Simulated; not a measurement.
# Ru4Er4Ge4, PBE: a self-consistent calculation at fixed positions

Program: an electronic-structure code (development build), plane waves with its own PAW datasets. The cell matches entry 1532096 of the Crystallography Open Database, at 0.970 times its volume per atom.

## Input

Lengths are in Å, energies in eV and positions fractional. Keys for the starting density, mixing and convergence are left out.

```yaml
crystal:
  lattice:
    - [6.877745, 0.0, 0.0]
    - [0.0, 4.287284, 0.0]
    - [0.0, 0.0, 7.192797]
  atoms:
    - { symbol: Ru, position: [0.34547, 0.25, 0.43771] }
    - { symbol: Ru, position: [0.15453, 0.75, 0.93771] }
    - { symbol: Ru, position: [0.84547, 0.25, 0.06229] }
    - { symbol: Ru, position: [0.65453, 0.75, 0.56229] }
    - { symbol: Er, position: [0.00745, 0.25, 0.6919] }
    - { symbol: Er, position: [0.49255, 0.75, 0.1919] }
    - { symbol: Er, position: [0.50745, 0.25, 0.8081] }
    - { symbol: Er, position: [0.99255, 0.75, 0.3081] }
    - { symbol: Ge, position: [0.20722, 0.25, 0.10653] }
    - { symbol: Ge, position: [0.29278, 0.75, 0.60653] }
    - { symbol: Ge, position: [0.70722, 0.25, 0.39347] }
    - { symbol: Ge, position: [0.79278, 0.75, 0.89347] }
kpoints:
  mp_grid: { grid: [3, 4, 3], shift: [0.0, 0.0, 0.5] }
magnetization:
  spin_polarized: false
scf:
  occupations: { method: fermi_dirac }
  lower_state_search: "off"
hamiltonian:
  pseudopotentials: { kind: paw }
  xc: pbe
basis:
  ecutwfc: 420
```

## Result

- Free energy: -89045.8679 eV per cell, -7420.4890 eV per atom (its zero depends on the PAW datasets)
- Energy extrapolated to zero smearing: -89044.7595 eV per cell
- Valence electrons: 208
- k-points at the start of the run: 12
- Spin: not polarised

Electrons near each atom are the smooth valence density's integral over a sphere (radii in Å: Ru 1.40, Er 1.40, Ge 1.40). The spheres may overlap, only waves up to 11 Å⁻¹ are summed, and the values aren't ionic charges.

| Atom | Electrons |
|---|---|
| Ru 1 | 15.36 |
| Ru 2 | 15.36 |
| Ru 3 | 15.36 |
| Ru 4 | 15.36 |
| Er 5 | 20.14 |
| Er 6 | 20.14 |
| Er 7 | 20.14 |
| Er 8 | 20.14 |
| Ge 9 | 13.37 |
| Ge 10 | 13.37 |
| Ge 11 | 13.37 |
| Ge 12 | 13.37 |

Long-wave Fourier components of the smooth valence density, as its integral over the cell times exp(-iG·r), in electrons:

| h k l | d, Å | Re | Im |
|---|---|---|---|
| 1 0 1 | 4.971 | 11.2 | 0.00 |
| 1 0 -1 | 4.971 | 11.2 | 0.00 |
| 0 1 1 | 3.683 | 17.1 | 0.00 |
| 0 1 -1 | 3.683 | -17.1 | 0.00 |
| 0 0 2 | 3.596 | -6.69 | 0.00 |
| 2 0 0 | 3.439 | 11.2 | 0.00 |
| 1 1 1 | 3.247 | 2.16 | 0.00 |
| 1 1 -1 | 3.247 | 2.16 | 0.00 |
| 1 -1 1 | 3.247 | -2.16 | 0.00 |
| 1 -1 -1 | 3.247 | -2.16 | 0.00 |
| 1 0 2 | 3.187 | -15.7 | 0.00 |
| 1 0 -2 | 3.187 | 15.7 | 0.00 |
| 2 0 1 | 3.103 | 6.81 | 0.00 |
| 2 0 -1 | 3.103 | -6.81 | 0.00 |

This state isn't known to be the ground state.
